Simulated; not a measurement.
# ZrS2Cu2, PBE: a self-consistent calculation at fixed positions

Program: an electronic-structure code (development build), plane waves with its own PAW datasets. The cell is a known structure type with other elements put in, at an estimated volume. It was generated, and needn't be a real material.

## Input

Lengths are in Å, energies in eV and positions fractional. Keys for the starting density, mixing and convergence are left out.

```yaml
crystal:
  lattice:
    - [0.0, 3.635912, 0.0]
    - [3.635912, 0.0, 0.0]
    - [1.817956, 1.817956, -5.933331]
  atoms:
    - { symbol: Zr, position: [0.0, 0.0, 0.0] }
    - { symbol: S, position: [0.3614, 0.3614, 0.2772] }
    - { symbol: S, position: [0.6386, 0.6386, 0.7228] }
    - { symbol: Cu, position: [0.75, 0.25, 0.5] }
    - { symbol: Cu, position: [0.25, 0.75, 0.5] }
kpoints:
  mp_grid: { grid: [5, 5, 3], shift: [0.0, 0.0, 0.5] }
magnetization:
  spin_polarized: false
scf:
  occupations: { method: fermi_dirac, width: 0.0133 }
  lower_state_search: "off"
hamiltonian:
  pseudopotentials: { kind: paw }
  xc: pbe
basis:
  ecutwfc: 420
```

## Result

- Free energy: -19239.3492 eV per cell, -3847.8698 eV per atom (its zero depends on the PAW datasets)
- Energy extrapolated to zero smearing: -19239.3479 eV per cell
- Valence electrons: 62
- k-points at the start of the run: 24
- Spin: not polarised

Electrons near each atom are the smooth valence density's integral over a sphere (radii in Å: Zr 1.40, S 1.32, Cu 1.40). The spheres may overlap, only waves up to 11 Å⁻¹ are summed, and the values aren't ionic charges.

| Atom | Electrons |
|---|---|
| Zr 1 | 9.72 |
| S 2 | 5.63 |
| S 3 | 5.63 |
| Cu 4 | 19.30 |
| Cu 5 | 19.30 |

Long-wave Fourier components of the smooth valence density, as its integral over the cell times exp(-iG·r), in electrons:

| h k l | d, Å | Re | Im |
|---|---|---|---|
| 0 0 1 | 5.933 | -27.1 | 0.00 |
| 0 1 0 | 3.476 | 2.60 | 0.00 |
| 0 1 1 | 3.476 | 2.60 | 0.00 |
| 1 0 0 | 3.476 | 2.60 | 0.00 |
| 1 0 1 | 3.476 | 2.60 | 0.00 |
| 0 0 2 | 2.967 | 30.1 | 0.00 |
| 0 1 2 | 2.677 | 8.69 | 0.00 |
| 0 1 -1 | 2.677 | 8.68 | 0.00 |
| 1 0 2 | 2.677 | 8.69 | 0.00 |
| 1 0 -1 | 2.677 | 8.68 | 0.00 |
| 1 1 1 | 2.571 | -18.4 | 0.00 |
| 1 -1 0 | 2.571 | -18.4 | 0.00 |
| 1 1 0 | 2.359 | 29.3 | 0.00 |
| 1 1 2 | 2.359 | 29.3 | 0.00 |

This state isn't known to be the ground state.
